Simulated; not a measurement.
# O4Bi2IEr, r2SCAN: a self-consistent calculation at fixed positions

Program: an electronic-structure code (development build), plane waves with its own PAW datasets. The cell is a slab in vacuum. It was generated, and needn't be a real material.

## Input

Lengths are in Å, energies in eV and positions fractional. Keys for the starting density, mixing and convergence are left out.

```yaml
crystal:
  lattice:
    - [3.972171, 0.0, 0.0]
    - [0.299118, -10.516611, 0.0]
    - [0.0, 0.0, 12.716979]
  atoms:
    - { symbol: O, position: [0.515507, 0.076265, 0.127639] }
    - { symbol: O, position: [0.985874, 0.006966, 0.282541] }
    - { symbol: O, position: [0.471913, 0.839126, 0.048945] }
    - { symbol: O, position: [0.010887, 0.777796, 0.190969] }
    - { symbol: Bi, position: [0.475895, 0.260336, 0.008471] }
    - { symbol: Bi, position: [0.5054, 0.674046, 0.165667] }
    - { symbol: I, position: [0.045317, 0.38747, 0.220996] }
    - { symbol: Er, position: [0.012544, 0.959306, 0.081492] }
kpoints:
  mp_grid: { grid: [5, 2, 1], shift: [0.0, 0.5, 0.0] }
magnetization:
  spin_polarized: true
scf:
  occupations: { method: fermi_dirac }
hamiltonian:
  pseudopotentials: { kind: paw }
  xc: r2scan
basis:
  ecutwfc: 500
```

## Result

- Free energy: -46719.6047 eV per cell, -5839.9506 eV per atom (its zero depends on the PAW datasets)
- Energy extrapolated to zero smearing: -46719.5564 eV per cell
- Valence electrons: 93
- k-points at the start of the run: 5
- Spin: collinear
- Total spin moment of the cell: about 1.9 μB

Electrons near each atom are the smooth valence density's integral over a sphere (radii in Å: O 0.95, Bi 1.40, I 1.40, Er 1.40). The spheres may overlap, only waves up to 11 Å⁻¹ are summed, and the values aren't ionic charges. The spin moments are the program's own, from other spheres that don't overlap.

| Atom | Electrons | Spin moment, μB |
|---|---|---|
| O 1 | 5.49 | -0.03 |
| O 2 | 5.16 | -1.52 |
| O 3 | 5.60 | 0.01 |
| O 4 | 5.59 | -0.03 |
| Bi 5 | 12.56 | 0.09 |
| Bi 6 | 12.55 | 0.00 |
| I 7 | 15.02 | 0.05 |
| Er 8 | 19.69 | 2.93 |

Long-wave Fourier components of the smooth valence density, as its integral over the cell times exp(-iG·r), in electrons:

| h k l | d, Å | Re | Im |
|---|---|---|---|
| 0 0 1 | 12.717 | 53.6 | -57.2 |
| 0 1 0 | 10.517 | 16.0 | 0.99 |
| 0 1 1 | 8.104 | 23.2 | -3.61 |
| 0 1 -1 | 8.104 | 10.1 | 4.22 |
| 0 0 2 | 6.359 | -2.34 | -44.9 |
| 0 1 2 | 5.441 | 30.5 | -17.4 |
| 0 1 -2 | 5.441 | 5.39 | 6.23 |
| 0 2 0 | 5.258 | 0.86 | 17.0 |
| 0 2 1 | 4.859 | 5.84 | 3.67 |
| 0 2 -1 | 4.859 | -13.1 | 15.2 |
| 0 0 3 | 4.239 | -8.66 | -9.42 |
| 0 2 2 | 4.052 | -0.18 | -2.37 |
| 0 2 -2 | 4.052 | -8.91 | 4.84 |
| 1 0 0 | 3.971 | 8.60 | -6.29 |

This state isn't known to be the ground state. An open f shell has many self-consistent states, and a run often ends in a higher one.
